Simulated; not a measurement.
# B4C8Ce4, a composed functional +U: a self-consistent calculation at fixed positions

Program: an electronic-structure code (development build), plane waves with its own PAW datasets. The cell is a known structure type with other elements put in, at an estimated volume. It was generated, and needn't be a real material.

## Input

Lengths are in Å, energies in eV and positions fractional. Keys for the starting density, mixing and convergence are left out.

```yaml
crystal:
  lattice:
    - [3.72505, 0.0, 0.0]
    - [0.0, 3.72505, 0.0]
    - [0.0, 0.0, 14.484459]
  atoms:
    - { symbol: B, position: [0.148, 0.1533, 0.594] }
    - { symbol: B, position: [0.8467, 0.148, 0.344] }
    - { symbol: B, position: [0.852, 0.8467, 0.094] }
    - { symbol: B, position: [0.1533, 0.852, 0.844] }
    - { symbol: C, position: [0.145, 0.165, 0.4605] }
    - { symbol: C, position: [0.835, 0.145, 0.2105] }
    - { symbol: C, position: [0.855, 0.835, 0.9605] }
    - { symbol: C, position: [0.165, 0.855, 0.7105] }
    - { symbol: C, position: [0.15, 0.647, 0.637] }
    - { symbol: C, position: [0.353, 0.15, 0.387] }
    - { symbol: C, position: [0.85, 0.353, 0.137] }
    - { symbol: C, position: [0.647, 0.85, 0.887] }
    - { symbol: Ce, position: [0.3485, 0.3517, 0.0] }
    - { symbol: Ce, position: [0.6483, 0.3485, 0.75] }
    - { symbol: Ce, position: [0.6515, 0.6483, 0.5] }
    - { symbol: Ce, position: [0.3517, 0.6515, 0.25] }
kpoints:
  mp_grid: { grid: [5, 5, 2], shift: [0.0, 0.0, 0.0] }
magnetization:
  spin_polarized: false
scf:
  occupations: { method: fermi_dirac }
hamiltonian:
  pseudopotentials: { kind: paw }
  xc: { exchange: r2scan, correlation: pbe }
  hubbard:
    projectors: all-electron-ortho-atomic
    sites: [{ species: Ce, l: f, u_eff: 5.54 }]
basis:
  ecutwfc: 500
```

## Result

- Free energy: -28980.9841 eV per cell, -1811.3115 eV per atom (its zero depends on the PAW datasets)
- Energy extrapolated to zero smearing: -28980.8184 eV per cell
- Valence electrons: 92
- k-points at the start of the run: 14
- Spin: not polarised

Electrons near each atom are the smooth valence density's integral over a sphere (radii in Å: B 1.15, C 1.06, Ce 1.40). The spheres may overlap, only waves up to 11 Å⁻¹ are summed, and the values aren't ionic charges.

| Atom | Electrons |
|---|---|
| B 1 | 2.61 |
| B 2 | 2.61 |
| B 3 | 2.61 |
| B 4 | 2.61 |
| C 5 | 4.29 |
| C 6 | 4.29 |
| C 7 | 4.29 |
| C 8 | 4.29 |
| C 9 | 4.26 |
| C 10 | 4.26 |
| C 11 | 4.26 |
| C 12 | 4.26 |
| Ce 13 | 9.34 |
| Ce 14 | 9.34 |
| Ce 15 | 9.34 |
| Ce 16 | 9.34 |

Eigenvalues of the Hubbard occupation matrices (for one spin):

- Ce 13 4f: 0.01 0.01 0.01 0.01 0.02 0.02 0.38
- Ce 14 4f: 0.01 0.01 0.01 0.01 0.02 0.02 0.38
- Ce 15 4f: 0.01 0.01 0.01 0.01 0.02 0.02 0.38
- Ce 16 4f: 0.01 0.01 0.01 0.01 0.02 0.02 0.38

Long-wave Fourier components of the smooth valence density, as its integral over the cell times exp(-iG·r), in electrons:

| h k l | d, Å | Re | Im |
|---|---|---|---|
| 0 1 0 | 3.725 | -4.24 | 0.00 |
| 1 0 0 | 3.725 | -4.24 | 0.00 |
| 0 0 4 | 3.621 | 14.5 | 7.45 |
| 0 1 1 | 3.608 | -2.54 | -1.58 |
| 0 1 -1 | 3.608 | 2.54 | -1.58 |
| 1 0 1 | 3.608 | -1.58 | 2.54 |
| 1 0 -1 | 3.608 | 1.58 | 2.54 |
| 0 1 2 | 3.313 | 0.17 | 5.85 |
| 0 1 -2 | 3.313 | 0.17 | -5.85 |
| 1 0 2 | 3.313 | -0.17 | -5.85 |
| 1 0 -2 | 3.313 | -0.17 | 5.85 |
| 0 1 3 | 2.949 | -10.4 | -2.92 |
| 0 1 -3 | 2.949 | 10.4 | -2.92 |
| 1 0 3 | 2.949 | 2.92 | -10.4 |

This state isn't known to be the ground state.
